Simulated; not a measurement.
# GaNb4S8, a composed functional: a self-consistent calculation at fixed positions

Program: an electronic-structure code (development build), plane waves with its own PAW datasets. The cell is strained, with displaced atoms. It was generated, and needn't be a real material.

## Input

Lengths are in Å, energies in eV and positions fractional. Keys for the starting density, mixing and convergence are left out.

```yaml
crystal:
  lattice:
    - [-0.095879, 4.914274, 4.887569]
    - [4.953475, -0.082156, 4.873846]
    - [4.893445, 4.840521, -0.022126]
  atoms:
    - { symbol: Ga, position: [0.981886, 0.002564, 0.011483] }
    - { symbol: Nb, position: [0.620676, 0.583657, 0.597398] }
    - { symbol: Nb, position: [0.190736, 0.586296, 0.618808] }
    - { symbol: Nb, position: [0.576644, 0.583106, 0.231048] }
    - { symbol: Nb, position: [0.620423, 0.185115, 0.609272] }
    - { symbol: S, position: [0.372453, 0.365925, 0.406015] }
    - { symbol: S, position: [0.89333, 0.381419, 0.36463] }
    - { symbol: S, position: [0.371286, 0.345692, 0.934735] }
    - { symbol: S, position: [0.395599, 0.882787, 0.365095] }
    - { symbol: S, position: [0.848466, 0.886838, 0.853578] }
    - { symbol: S, position: [0.415649, 0.858236, 0.864723] }
    - { symbol: S, position: [0.873301, 0.862414, 0.410967] }
    - { symbol: S, position: [0.871629, 0.425962, 0.835057] }
kpoints:
  mp_grid: { grid: [3, 3, 3], shift: [0.0, 0.5, 0.5] }
magnetization:
  spin_polarized: false
scf:
  occupations: { method: fermi_dirac, width: 0.0241 }
  lower_state_search: "off"
hamiltonian:
  pseudopotentials: { kind: paw }
  xc: { exchange: r2scan, correlation: pbe }
basis:
  ecutwfc: 500
```

## Result

- Free energy: -29301.3554 eV per cell, -2253.9504 eV per atom (its zero depends on the PAW datasets)
- Energy extrapolated to zero smearing: -29301.3456 eV per cell
- Valence electrons: 113
- k-points at the start of the run: 14
- Spin: not polarised

Electrons near each atom are the smooth valence density's integral over a sphere (radii in Å: Ga 1.40, Nb 1.40, S 1.32). The spheres may overlap, only waves up to 11 Å⁻¹ are summed, and the values aren't ionic charges.

| Atom | Electrons |
|---|---|
| Ga 1 | 12.06 |
| Nb 2 | 11.83 |
| Nb 3 | 11.73 |
| Nb 4 | 12.13 |
| Nb 5 | 11.84 |
| S 6 | 6.22 |
| S 7 | 5.84 |
| S 8 | 5.48 |
| S 9 | 5.71 |
| S 10 | 5.55 |
| S 11 | 5.42 |
| S 12 | 5.52 |
| S 13 | 5.56 |

Long-wave Fourier components of the smooth valence density, as the integral over the cell of the density times exp(-iG·r), in electrons:

| h k l | d, Å | Re | Im |
|---|---|---|---|
| 1 0 0 | 5.758 | -11.1 | 12.3 |
| 0 1 0 | 5.737 | -12.2 | 6.90 |
| 0 0 1 | 5.646 | -13.4 | 9.61 |
| 1 1 1 | 5.612 | -11.6 | -8.99 |
| 0 1 1 | 4.969 | 22.5 | -0.69 |
| 1 0 1 | 4.917 | 16.5 | -0.62 |
| 1 1 0 | 4.892 | 18.8 | 2.38 |
| 1 -1 0 | 3.551 | 12.1 | 1.95 |
| 1 0 -1 | 3.499 | 14.0 | -4.04 |
| 1 2 1 | 3.473 | 13.2 | 2.70 |
| 0 1 -1 | 3.471 | 14.5 | -0.56 |
| 2 1 1 | 3.465 | 11.6 | 0.69 |
| 1 1 2 | 3.441 | 14.2 | 1.54 |
| 1 -1 -1 | 3.021 | 13.0 | 12.8 |

This state isn't known to be the ground state.
